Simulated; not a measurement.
# La2Rh2, PBE +U with spin-orbit coupling: a self-consistent calculation at fixed positions

Program: an electronic-structure code (development build), plane waves with its own PAW datasets. The cell is a known structure type with other elements put in, at an estimated volume. It was generated, and needn't be a real material.

## Input

Lengths are in Å, energies in eV and positions fractional. Keys for the starting density, mixing and convergence are left out.

```yaml
crystal:
  lattice:
    - [2.663826, 2.663826, 5.327652]
    - [-2.663826, 2.663826, 0.0]
    - [2.663826, 2.663826, 0.0]
  atoms:
    - { symbol: La, position: [0.0, 0.0, 0.0] }
    - { symbol: La, position: [0.5, 0.5, 0.0] }
    - { symbol: Rh, position: [0.0, 0.5, 0.5], spin: 1, spin_axis: [0.70711, 0.70711, 0.0] }
    - { symbol: Rh, position: [0.5, 0.0, 0.5], spin: 1, spin_axis: [0.70711, 0.70711, 0.0] }
kpoints:
  mp_grid: { grid: [4, 5, 6], shift: [0.0, 0.5, 0.5] }
magnetization:
  noncollinear: true
  spin_orbit: true
scf:
  occupations: { method: fermi_dirac }
hamiltonian:
  pseudopotentials: { kind: paw_fr }
  xc: pbe
  hubbard:
    projectors: all-electron-ortho-atomic
    sites: [{ species: Rh, l: d, u: 3.86, j: 0.56 }]
basis:
  ecutwfc: 420
```

## Result

- Free energy: -25316.1528 eV per cell, -6329.0382 eV per atom (its zero depends on the PAW datasets)
- Energy extrapolated to zero smearing: -25316.1360 eV per cell
- Valence electrons: 56
- k-points at the start of the run: 36
- Spin: spinor wavefunctions, with every site's spin moment under 0.01 μB

Electrons near each atom are the smooth valence density's integral over a sphere (radii in Å: La 1.40, Rh 1.40). The spheres may overlap, only waves up to 11 Å⁻¹ are summed, and the values aren't ionic charges.

| Atom | Electrons |
|---|---|
| La 1 | 8.73 |
| La 2 | 8.73 |
| Rh 3 | 16.86 |
| Rh 4 | 16.86 |

Eigenvalues of the Hubbard occupation matrices (spin and orbital together):

- Rh 3 4d: 0.84 0.84 0.84 0.84 0.84 0.84 0.87 0.87 0.87 0.87
- Rh 4 4d: 0.84 0.84 0.84 0.84 0.84 0.84 0.87 0.87 0.87 0.87

Long-wave Fourier components of the smooth valence density, as the integral over the cell of the density times exp(-iG·r), in electrons:

| h k l | d, Å | Re | Im |
|---|---|---|---|
| 0 0 1 | 3.076 | -13.7 | 0.00 |
| 1 1 0 | 3.076 | -13.7 | 0.00 |
| 1 -1 0 | 3.076 | -13.7 | 0.00 |
| 2 0 1 | 3.076 | -13.7 | 0.00 |
| 1 1 1 | 2.664 | 25.9 | 0.00 |
| 1 -1 1 | 2.664 | 25.9 | 0.00 |
| 2 0 0 | 2.664 | 25.9 | 0.00 |
| 3 1 1 | 1.884 | 14.3 | 0.00 |
| 3 -1 1 | 1.884 | 14.3 | 0.00 |
| 0 2 0 | 1.884 | 14.3 | 0.00 |
| 1 1 -1 | 1.884 | 14.3 | 0.00 |
| 1 -1 -1 | 1.884 | 14.3 | 0.00 |
| 2 0 2 | 1.884 | 14.3 | 0.00 |
| 3 1 2 | 1.606 | -8.16 | 0.00 |

This state isn't known to be the ground state.
